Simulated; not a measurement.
# F6AgNb, a composed functional: a self-consistent calculation at fixed positions

Program: an electronic-structure code (development build), plane waves with its own PAW datasets. The cell is disordered. It was generated, and needn't be a real material.

## Input

Lengths are in Å, energies in eV and positions fractional. Keys for the starting density, mixing and convergence are left out.

```yaml
crystal:
  lattice:
    - [5.419586, 0.173885, 0.296352]
    - [-0.515531, 5.578252, 0.474675]
    - [0.354072, 0.089039, 4.599978]
  atoms:
    - { symbol: F, position: [0.590507, 0.057964, 0.826939] }
    - { symbol: F, position: [0.879622, 0.80983, 0.572773] }
    - { symbol: F, position: [0.160648, 0.909219, 0.807113] }
    - { symbol: F, position: [0.952915, 0.701612, 0.15662] }
    - { symbol: F, position: [0.19134, 0.957196, 0.287436] }
    - { symbol: F, position: [0.834753, 0.114462, 0.125608] }
    - { symbol: Ag, position: [0.012179, 0.333174, 0.572433] }
    - { symbol: Nb, position: [0.482961, 0.547097, 0.979671] }
kpoints:
  mp_grid: { grid: [4, 3, 4], shift: [0.0, 0.0, 0.5] }
magnetization:
  spin_polarized: false
scf:
  occupations: { method: fermi_dirac }
  lower_state_search: "off"
hamiltonian:
  pseudopotentials: { kind: paw }
  xc: { exchange: r2scan, correlation: pbe }
basis:
  ecutwfc: 500
```

## Result

- Free energy: -17004.6006 eV per cell, -2125.5751 eV per atom (its zero depends on the PAW datasets)
- Energy extrapolated to zero smearing: -17004.4208 eV per cell
- Valence electrons: 74
- k-points at the start of the run: 24
- Spin: not polarised

Electrons near each atom are the smooth valence density's integral over a sphere (radii in Å: F 0.96, Ag 1.40, Nb 1.40). The spheres may overlap, only waves up to 11 Å⁻¹ are summed, and the values aren't ionic charges.

| Atom | Electrons |
|---|---|
| F 1 | 6.53 |
| F 2 | 6.48 |
| F 3 | 6.47 |
| F 4 | 6.52 |
| F 5 | 6.49 |
| F 6 | 6.51 |
| Ag 7 | 17.61 |
| Nb 8 | 10.40 |

Long-wave Fourier components of the smooth valence density, as the integral over the cell of the density times exp(-iG·r), in electrons:

| h k l | d, Å | Re | Im |
|---|---|---|---|
| 0 1 0 | 5.583 | 5.79 | -0.39 |
| 1 0 0 | 5.370 | 21.2 | 1.71 |
| 0 0 1 | 4.549 | 0.86 | 6.35 |
| 1 -1 0 | 4.011 | 0.05 | 3.00 |
| 1 1 0 | 3.744 | 5.06 | -3.59 |
| 1 0 1 | 3.734 | -20.4 | -1.19 |
| 0 1 1 | 3.722 | 7.22 | 7.71 |
| 0 1 -1 | 3.359 | -2.44 | 8.69 |
| 1 0 -1 | 3.257 | -19.4 | 5.30 |
| 1 1 1 | 3.160 | 18.2 | 3.90 |
| 1 -1 1 | 3.051 | -3.00 | -9.07 |
| 1 -1 -1 | 2.968 | 9.27 | -1.12 |
| 0 2 0 | 2.791 | 2.45 | 5.98 |
| 2 0 0 | 2.685 | 15.5 | -0.70 |

This state isn't known to be the ground state.
